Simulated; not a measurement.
# Co10Gd2, r2SCAN: a self-consistent calculation at fixed positions

Program: an electronic-structure code (development build), plane waves with its own PAW datasets. The cell matches entry 1524812 of the Crystallography Open Database, at 1.032 times its volume per atom.

## Input

Lengths are in Å, energies in eV and positions fractional. Keys for the starting density, mixing and convergence are left out.

```yaml
crystal:
  lattice:
    - [10.02647904, 0.0, 0.0]
    - [-2.50661976, 4.34159682, 0.0]
    - [0.0, 0.0, 4.03181703]
  atoms:
    - { symbol: Co, position: [0.25, 0.0, 0.5], spin: 3.0 }
    - { symbol: Co, position: [0.75, 0.0, 0.5], spin: 3.0 }
    - { symbol: Co, position: [0.25, 0.5, 0.5], spin: 3.0 }
    - { symbol: Co, position: [0.75, 0.5, 0.5], spin: 3.0 }
    - { symbol: Co, position: [0.0, 0.5, 0.5], spin: 3.0 }
    - { symbol: Co, position: [0.5, 0.5, 0.5], spin: 3.0 }
    - { symbol: Co, position: [0.16665, 0.6667, 0.0], spin: 3.0 }
    - { symbol: Co, position: [0.66665, 0.6667, 0.0], spin: 3.0 }
    - { symbol: Co, position: [0.3333, 0.3333, 0.0], spin: 3.0 }
    - { symbol: Co, position: [0.8333, 0.3333, 0.0], spin: 3.0 }
    - { symbol: Gd, position: [0.0, 0.0, 0.0], spin: 7.0 }
    - { symbol: Gd, position: [0.5, 0.0, 0.0], spin: 7.0 }
kpoints:
  mp_grid: { grid: [2, 4, 5], shift: [0.5, 0.0, 0.5] }
magnetization:
  spin_polarized: true
scf:
  occupations: { method: fermi_dirac, width: 0.0375 }
hamiltonian:
  pseudopotentials: { kind: paw }
  xc: r2scan
basis:
  ecutwfc: 500
```

## Result

- Free energy: -70008.6850 eV per cell, -5834.0571 eV per atom (its zero depends on the PAW datasets)
- Energy extrapolated to zero smearing: -70008.6650 eV per cell
- Valence electrons: 206
- k-points at the start of the run: 12
- Spin: collinear

Electrons near each atom are the smooth valence density's integral over a sphere (radii in Å: Co 1.39, Gd 1.40). The spheres may overlap, only waves up to 11 Å⁻¹ are summed, and the values aren't ionic charges. The spin moments are the program's own, from other spheres that don't overlap.

| Atom | Electrons | Spin moment, μB |
|---|---|---|
| Co 1 | 16.82 | -1.92 |
| Co 2 | 16.82 | -1.92 |
| Co 3 | 16.83 | -1.91 |
| Co 4 | 16.83 | -1.91 |
| Co 5 | 16.82 | -1.93 |
| Co 6 | 16.82 | -1.93 |
| Co 7 | 16.78 | -1.89 |
| Co 8 | 16.78 | -1.89 |
| Co 9 | 16.78 | -1.89 |
| Co 10 | 16.78 | -1.89 |
| Gd 11 | 15.76 | 7.30 |
| Gd 12 | 15.76 | 7.30 |

Long-wave Fourier components of the smooth valence density, as its integral over the cell times exp(-iG·r), in electrons:

| h k l | d, Å | Re | Im |
|---|---|---|---|
| 0 1 0 | 4.342 | -31.5 | 0.00 |
| 2 0 0 | 4.342 | -31.5 | -0.01 |
| 2 -1 0 | 4.342 | -31.5 | -0.01 |
| 0 0 1 | 4.032 | -2.65 | 0.00 |
| 0 1 1 | 2.954 | 20.6 | 0.00 |
| 0 1 -1 | 2.954 | 20.6 | 0.00 |
| 2 0 1 | 2.954 | 20.5 | -0.01 |
| 2 0 -1 | 2.954 | 20.5 | -0.01 |
| 2 -1 1 | 2.954 | 20.5 | -0.01 |
| 2 -1 -1 | 2.954 | 20.5 | -0.01 |
| 2 1 0 | 2.507 | 40.1 | 0.01 |
| 2 -2 0 | 2.507 | 40.0 | 0.01 |
| 4 -1 0 | 2.507 | 39.9 | 0.03 |
| 0 2 0 | 2.171 | 55.1 | 0.00 |

This state isn't known to be the ground state.
